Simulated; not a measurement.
# O6Au4, PBEsol with spin-orbit coupling: a self-consistent calculation at fixed positions

Program: an electronic-structure code (development build), plane waves with its own PAW datasets. The cell is strained, with displaced atoms. It was generated, and needn't be a real material.

## Input

Lengths are in Å, energies in eV and positions fractional. Keys for the starting density, mixing and convergence are left out.

```yaml
crystal:
  lattice:
    - [-0.000695, 0.002627, 3.915813]
    - [-0.006812, -5.368582, 1.954306]
    - [6.550602, 0.006569, -1.959067]
  atoms:
    - { symbol: O, position: [0.923682, 0.958942, 0.012922] }
    - { symbol: O, position: [0.61477, 0.470568, 0.477325] }
    - { symbol: O, position: [0.919472, 0.498417, 0.167158] }
    - { symbol: O, position: [0.343812, 0.438776, 0.80085] }
    - { symbol: O, position: [0.480854, 0.110093, 0.353778] }
    - { symbol: O, position: [0.195925, 0.976199, 0.655545] }
    - { symbol: Au, position: [0.648914, 0.725644, 0.927551] }
    - { symbol: Au, position: [0.401369, 0.271433, 0.085601] }
    - { symbol: Au, position: [0.534728, 0.238718, 0.615444] }
    - { symbol: Au, position: [0.13884, 0.793767, 0.407133] }
kpoints:
  mp_grid: { grid: [5, 4, 3], shift: [0.5, 0.5, 0.5] }
magnetization:
  noncollinear: true
  spin_orbit: true
scf:
  occupations: { method: fermi_dirac }
hamiltonian:
  pseudopotentials: { kind: paw_fr }
  xc: pbesol
basis:
  ecutwfc: 420
```

## Result

- Free energy: -55521.2620 eV per cell, -5552.1262 eV per atom (its zero depends on the PAW datasets)
- Energy extrapolated to zero smearing: -55521.2309 eV per cell
- Valence electrons: 112
- k-points at the start of the run: 30
- Spin: spinor wavefunctions, with every site's spin moment under 0.01 μB

Electrons near each atom are the smooth valence density's integral over a sphere (radii in Å: O 0.95, Au 1.40). The spheres may overlap, only waves up to 11 Å⁻¹ are summed, and the values aren't ionic charges.

| Atom | Electrons |
|---|---|
| O 1 | 5.47 |
| O 2 | 5.58 |
| O 3 | 5.50 |
| O 4 | 5.69 |
| O 5 | 5.65 |
| O 6 | 5.53 |
| Au 7 | 17.92 |
| Au 8 | 17.78 |
| Au 9 | 18.80 |
| Au 10 | 17.82 |

Long-wave Fourier components of the smooth valence density, as the integral over the cell of the density times exp(-iG·r), in electrons:

| h k l | d, Å | Re | Im |
|---|---|---|---|
| 0 0 1 | 6.550 | 0.99 | 0.03 |
| 0 1 0 | 5.370 | -0.10 | -4.91 |
| 0 1 -1 | 4.158 | -8.95 | 2.98 |
| 0 1 1 | 4.148 | -4.79 | 2.58 |
| 1 0 0 | 3.544 | -23.6 | -5.67 |
| 1 0 -1 | 3.543 | 3.62 | 22.8 |
| 1 1 -1 | 3.542 | -29.3 | -8.26 |
| 1 1 0 | 3.539 | 1.22 | 21.9 |
| 0 0 2 | 3.275 | 19.9 | -2.44 |
| 1 0 1 | 2.815 | -6.71 | -0.50 |
| 1 1 -2 | 2.814 | -7.77 | -2.70 |
| 1 0 -2 | 2.814 | -3.21 | -1.28 |
| 1 1 1 | 2.811 | -18.9 | -2.27 |
| 0 1 -2 | 2.799 | 36.3 | 5.62 |

This state isn't known to be the ground state.
